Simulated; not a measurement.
# Os2Ge4, r2SCAN with spin-orbit coupling: a self-consistent calculation at fixed positions

Program: an electronic-structure code (development build), plane waves with its own PAW datasets. The cell is a known structure type with other elements put in, at an estimated volume. It was generated, and needn't be a real material.

## Input

Lengths are in Å, energies in eV and positions fractional. Keys for the starting density, mixing and convergence are left out.

```yaml
crystal:
  lattice:
    - [5.143055, 0.0, 0.0]
    - [0.0, 5.882937, 0.0]
    - [0.0, 0.0, 2.863251]
  atoms:
    - { symbol: Os, position: [0.0, 0.0, 0.0] }
    - { symbol: Os, position: [0.5, 0.5, 0.5] }
    - { symbol: Ge, position: [0.1701, 0.3671, 0.0] }
    - { symbol: Ge, position: [0.8299, 0.6329, 0.0] }
    - { symbol: Ge, position: [0.6701, 0.1329, 0.5] }
    - { symbol: Ge, position: [0.3299, 0.8671, 0.5] }
kpoints:
  mp_grid: { grid: [4, 3, 6], shift: [0.0, 0.5, 0.5] }
magnetization:
  noncollinear: true
  spin_orbit: true
scf:
  occupations: { method: gaussian, width: 0.0406 }
hamiltonian:
  pseudopotentials: { kind: paw_fr }
  xc: r2scan
basis:
  ecutwfc: 500
```

## Result

- Free energy: -39942.6435 eV per cell, -6657.1072 eV per atom (its zero depends on the PAW datasets)
- Energy extrapolated to zero smearing: -39942.6413 eV per cell
- Valence electrons: 88
- k-points at the start of the run: 18
- Spin: spinor wavefunctions, with every site's spin moment under 0.01 μB

Electrons near each atom are the smooth valence density's integral over a sphere (radii in Å: Os 1.40, Ge 1.40). The spheres may overlap, only waves up to 11 Å⁻¹ are summed, and the values aren't ionic charges.

| Atom | Electrons |
|---|---|
| Os 1 | 15.61 |
| Os 2 | 15.61 |
| Ge 3 | 13.72 |
| Ge 4 | 13.72 |
| Ge 5 | 13.72 |
| Ge 6 | 13.72 |

Long-wave Fourier components of the smooth valence density, as its integral over the cell times exp(-iG·r), in electrons:

| h k l | d, Å | Re | Im |
|---|---|---|---|
| 1 1 0 | 3.872 | 8.55 | 0.00 |
| 1 -1 0 | 3.872 | 8.55 | 0.00 |
| 0 2 0 | 2.942 | 14.1 | 0.00 |
| 0 1 1 | 2.575 | -8.26 | 0.00 |
| 0 1 -1 | 2.575 | -8.26 | 0.00 |
| 2 0 0 | 2.571 | -3.65 | 0.00 |
| 1 2 0 | 2.553 | 30.6 | 0.00 |
| 1 -2 0 | 2.553 | -30.6 | 0.00 |
| 1 0 1 | 2.502 | 31.5 | 0.00 |
| 1 0 -1 | 2.502 | 31.5 | 0.00 |
| 2 1 0 | 2.356 | -20.7 | 0.00 |
| 2 -1 0 | 2.356 | 20.7 | 0.00 |
| 1 1 1 | 2.302 | -21.1 | 0.00 |
| 1 1 -1 | 2.302 | -21.1 | 0.00 |

This state isn't known to be the ground state.
